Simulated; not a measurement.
# Al4O4Cl4, PBE: a self-consistent calculation at fixed positions

Program: an electronic-structure code (development build), plane waves with its own PAW datasets. The cell is a slab in vacuum. It was generated, and needn't be a real material.

## Input

Lengths are in Å, energies in eV and positions fractional. Keys for the starting density, mixing and convergence are left out.

```yaml
crystal:
  lattice:
    - [7.395043, 0.0, 0.0]
    - [-0.060297, 3.67883, 0.0]
    - [0.0, 0.0, 16.80918]
  atoms:
    - { symbol: Al, position: [0.049611, 0.011375, 0.176875] }
    - { symbol: Al, position: [0.065171, 0.99948, 0.391672] }
    - { symbol: Al, position: [0.944754, 0.525947, 0.046759] }
    - { symbol: Al, position: [0.958084, 0.509126, 0.28062] }
    - { symbol: O, position: [0.958078, 0.00923, 0.052858] }
    - { symbol: O, position: [0.961345, 0.964734, 0.280151] }
    - { symbol: O, position: [0.058875, 0.525008, 0.172339] }
    - { symbol: O, position: [0.045388, 0.457721, 0.382005] }
    - { symbol: Cl, position: [0.293432, 0.007836, 0.054001] }
    - { symbol: Cl, position: [0.289091, 0.032916, 0.280936] }
    - { symbol: Cl, position: [0.70958, 0.440186, 0.164115] }
    - { symbol: Cl, position: [0.706325, 0.518744, 0.379853] }
kpoints:
  mp_grid: { grid: [3, 5, 1], shift: [0.5, 0.5, 0.0] }
magnetization:
  spin_polarized: false
scf:
  occupations: { method: fermi_dirac }
  lower_state_search: "off"
hamiltonian:
  pseudopotentials: { kind: paw }
  xc: pbe
basis:
  ecutwfc: 420
```

## Result

- Free energy: -8744.7359 eV per cell, -728.7280 eV per atom (its zero depends on the PAW datasets)
- Energy extrapolated to zero smearing: -8744.7098 eV per cell
- Valence electrons: 64
- k-points at the start of the run: 8
- Spin: not polarised

Electrons near each atom are the smooth valence density's integral over a sphere (radii in Å: Al 1.40, O 0.95, Cl 1.28). The spheres may overlap, only waves up to 11 Å⁻¹ are summed, and the values aren't ionic charges.

| Atom | Electrons |
|---|---|
| Al 1 | 3.19 |
| Al 2 | 2.79 |
| Al 3 | 2.41 |
| Al 4 | 3.75 |
| O 5 | 5.73 |
| O 6 | 5.95 |
| O 7 | 5.84 |
| O 8 | 5.84 |
| Cl 9 | 6.12 |
| Cl 10 | 6.25 |
| Cl 11 | 6.18 |
| Cl 12 | 6.17 |

Long-wave Fourier components of the smooth valence density, as the integral over the cell of the density times exp(-iG·r), in electrons:

| h k l | d, Å | Re | Im |
|---|---|---|---|
| 0 0 1 | 16.809 | 7.85 | -44.7 |
| 0 0 2 | 8.405 | -8.49 | -1.35 |
| 1 0 0 | 7.394 | 23.1 | -1.01 |
| 1 0 1 | 6.768 | 2.60 | -20.2 |
| 1 0 -1 | 6.768 | 2.55 | 12.5 |
| 0 0 3 | 5.603 | 9.27 | -9.82 |
| 1 0 2 | 5.551 | -5.00 | -0.54 |
| 1 0 -2 | 5.551 | -2.31 | -0.09 |
| 1 0 3 | 4.466 | 6.48 | -7.24 |
| 1 0 -3 | 4.466 | 0.47 | -1.63 |
| 0 0 4 | 4.202 | -5.48 | -7.04 |
| 2 0 0 | 3.697 | 3.49 | -1.44 |
| 0 1 0 | 3.679 | 0.34 | -1.82 |
| 1 0 4 | 3.654 | -7.69 | -9.12 |

This state isn't known to be the ground state.
